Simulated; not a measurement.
# W2, PBE: a self-consistent calculation at fixed positions

Program: an electronic-structure code (development build), plane waves with its own PAW datasets. The cell matches entry 9006514 of the Crystallography Open Database, at 0.964 times its volume per atom.

## Input

Lengths are in Å, energies in eV and positions fractional. Keys for the starting density, mixing and convergence are left out.

```yaml
crystal:
  lattice:
    - [-1.58883949, 1.58883949, 1.58883949]
    - [1.58883949, -1.58883949, 1.58883949]
    - [3.17767898, 3.17767898, -3.17767898]
  atoms:
    - { symbol: W, position: [0.0, 0.0, 0.0] }
    - { symbol: W, position: [0.0, 0.0, 0.5] }
kpoints:
  mp_grid: { grid: [8, 8, 4], shift: [0.0, 0.0, 0.5] }
magnetization:
  spin_polarized: false
scf:
  occupations: { method: gaussian, width: 0.0909 }
hamiltonian:
  pseudopotentials: { kind: paw }
  xc: pbe
basis:
  ecutwfc: 420
```

## Result

- Free energy: -20769.6528 eV per cell, -10384.8264 eV per atom (its zero depends on the PAW datasets)
- Energy extrapolated to zero smearing: -20769.6501 eV per cell
- Valence electrons: 28
- k-points at the start of the run: 50
- Spin: not polarised

Electrons near each atom are the smooth valence density's integral over a sphere (radii in Å: W 1.40). The spheres may overlap, only waves up to 11 Å⁻¹ are summed, and the values aren't ionic charges.

| Atom | Electrons |
|---|---|
| W 1 | 12.64 |
| W 2 | 12.64 |

Long-wave Fourier components of the smooth valence density, as its integral over the cell times exp(-iG·r), in electrons:

| h k l | d, Å | Re | Im |
|---|---|---|---|
| 0 0 2 | 2.247 | 9.65 | 0.00 |
| 0 1 0 | 2.247 | 9.62 | 0.00 |
| 0 1 -2 | 2.247 | 9.62 | 0.00 |
| 1 0 0 | 2.247 | 9.62 | 0.00 |
| 1 0 -2 | 2.247 | 9.62 | 0.00 |
| 1 -1 0 | 2.247 | 9.59 | 0.00 |
| 1 1 -2 | 1.589 | 4.31 | 0.00 |
| 1 -1 2 | 1.589 | 4.31 | 0.00 |
| 1 -1 -2 | 1.589 | 4.31 | 0.00 |
| 0 1 2 | 1.297 | 2.06 | 0.00 |
| 0 1 -4 | 1.297 | 2.06 | 0.00 |
| 0 2 -2 | 1.297 | 2.06 | 0.00 |
| 1 0 2 | 1.297 | 2.06 | 0.00 |
| 1 0 -4 | 1.297 | 2.06 | 0.00 |

This state isn't known to be the ground state.
